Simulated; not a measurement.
# Ag2InLa, HSE06: a self-consistent calculation at fixed positions

Program: an electronic-structure code (development build), plane waves with its own PAW datasets. The cell is strained, with displaced atoms. It was generated, and needn't be a real material.

## Input

Lengths are in Å, energies in eV and positions fractional. Keys for the starting density, mixing and convergence are left out.

```yaml
crystal:
  lattice:
    - [0.006369, 3.979486, 3.637209]
    - [3.509794, 0.173366, 3.470211]
    - [3.701738, 4.004432, -0.018577]
  atoms:
    - { symbol: Ag, position: [0.269194, 0.204601, 0.260184] }
    - { symbol: Ag, position: [0.75037, 0.770873, 0.709406] }
    - { symbol: In, position: [0.062754, 0.897291, 0.978305] }
    - { symbol: La, position: [0.478967, 0.483833, 0.501925] }
kpoints:
  mp_grid: { grid: [3, 3, 3], shift: [0, 0, 0] }
magnetization:
  spin_polarized: false
scf:
  occupations: { method: gaussian, width: 0.2501 }
hamiltonian:
  pseudopotentials: { kind: paw }
  xc: hse06
basis:
  ecutwfc: 420
```

## Result

The hybrid ran on the mesh above. Its free energy and density were then corrected to a 4×5×4 mesh, by adding the change that a PBE run showed between the two meshes.

- Free energy: -27045.0330 eV per cell, -6761.2582 eV per atom (its zero depends on the PAW datasets)
- Valence electrons: 62
- k-points at the start of the run: 14
- Spin: not polarised

Electrons near each atom are the smooth valence density's integral over a sphere (radii in Å: Ag 1.40, In 1.40, La 1.40). The spheres may overlap, only waves up to 11 Å⁻¹ are summed, and the values aren't ionic charges.

| Atom | Electrons |
|---|---|
| Ag 1 | 18.09 |
| Ag 2 | 18.07 |
| In 3 | 11.40 |
| La 4 | 8.17 |

Long-wave Fourier components of the smooth valence density, as the integral over the cell of the density times exp(-iG·r), in electrons:

| h k l | d, Å | Re | Im |
|---|---|---|---|
| 0 0 1 | 4.342 | -1.62 | 0.95 |
| 1 0 0 | 4.307 | 0.87 | -4.48 |
| 1 1 1 | 4.296 | 3.14 | 2.33 |
| 0 1 0 | 4.046 | 7.83 | 5.54 |
| 1 0 1 | 3.898 | -14.3 | -2.64 |
| 0 1 1 | 3.595 | -16.7 | 1.72 |
| 1 1 0 | 3.557 | -14.6 | 2.91 |
| 1 1 2 | 2.718 | 31.7 | 8.85 |
| 2 1 1 | 2.684 | 32.8 | 2.19 |
| 1 0 -1 | 2.599 | 30.6 | -6.38 |
| 0 1 -1 | 2.575 | 29.3 | 3.08 |
| 1 -1 0 | 2.574 | 27.4 | -8.45 |
| 1 2 1 | 2.464 | 26.2 | 10.0 |
| 2 1 2 | 2.365 | -1.10 | -0.74 |

This state isn't known to be the ground state.
